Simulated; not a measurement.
# Br6Lu2, a composed functional: a self-consistent calculation at fixed positions

Program: an electronic-structure code (development build), plane waves with its own PAW datasets. The cell is a known structure type with other elements put in, at an estimated volume. It was generated, and needn't be a real material.

## Input

Lengths are in Å, energies in eV and positions fractional. Keys for the starting density, mixing and convergence are left out.

```yaml
crystal:
  lattice:
    - [3.83034, 6.63434, 0.0]
    - [-3.83034, 6.63434, 0.0]
    - [0.0, 0.0, 4.269208]
  atoms:
    - { symbol: Br, position: [0.2971, 0.0858, 0.25] }
    - { symbol: Br, position: [0.9142, 0.3829, 0.75] }
    - { symbol: Br, position: [0.6171, 0.2971, 0.25] }
    - { symbol: Br, position: [0.7029, 0.9142, 0.75] }
    - { symbol: Br, position: [0.0858, 0.6171, 0.25] }
    - { symbol: Br, position: [0.3829, 0.7029, 0.75] }
    - { symbol: Lu, position: [0.6667, 0.6666, 0.25] }
    - { symbol: Lu, position: [0.3334, 0.3333, 0.75] }
kpoints:
  mp_grid: { grid: [3, 3, 4], shift: [0.0, 0.0, 0.0] }
magnetization:
  spin_polarized: false
scf:
  occupations: { method: fermi_dirac, width: 0.025 }
  lower_state_search: "off"
hamiltonian:
  pseudopotentials: { kind: paw }
  xc: { exchange: { rpw86: 0.15, slater: 0.85 }, correlation: pbesol }
basis:
  ecutwfc: 420
```

## Result

- Free energy: -45092.0785 eV per cell, -5636.5098 eV per atom (its zero depends on the PAW datasets)
- Energy extrapolated to zero smearing: -45092.0785 eV per cell
- Valence electrons: 92
- k-points at the start of the run: 15
- Spin: not polarised

Electrons near each atom are the smooth valence density's integral over a sphere (radii in Å: Br 1.40, Lu 1.40). The spheres may overlap, only waves up to 11 Å⁻¹ are summed, and the values aren't ionic charges.

| Atom | Electrons |
|---|---|
| Br 1 | 6.05 |
| Br 2 | 6.06 |
| Br 3 | 6.05 |
| Br 4 | 6.05 |
| Br 5 | 6.06 |
| Br 6 | 6.05 |
| Lu 7 | 22.67 |
| Lu 8 | 22.67 |

Long-wave Fourier components of the smooth valence density, as the integral over the cell of the density times exp(-iG·r), in electrons:

| h k l | d, Å | Re | Im |
|---|---|---|---|
| 0 1 0 | 6.634 | -24.5 | -0.01 |
| 1 0 0 | 6.634 | -24.5 | 0.01 |
| 1 1 0 | 6.634 | -24.5 | 0.00 |
| 1 -1 0 | 3.830 | 29.1 | -0.02 |
| 1 2 0 | 3.830 | 29.1 | 0.01 |
| 2 1 0 | 3.830 | 29.1 | -0.01 |
| 0 1 1 | 3.590 | 26.4 | 0.01 |
| 0 1 -1 | 3.590 | -26.4 | -0.01 |
| 1 0 1 | 3.590 | 26.4 | -0.01 |
| 1 0 -1 | 3.590 | -26.4 | 0.01 |
| 1 1 1 | 3.590 | -26.4 | 0.00 |
| 1 1 -1 | 3.590 | 26.4 | 0.00 |
| 0 2 0 | 3.317 | -19.6 | -0.01 |
| 2 0 0 | 3.317 | -19.6 | 0.01 |

This state isn't known to be the ground state.
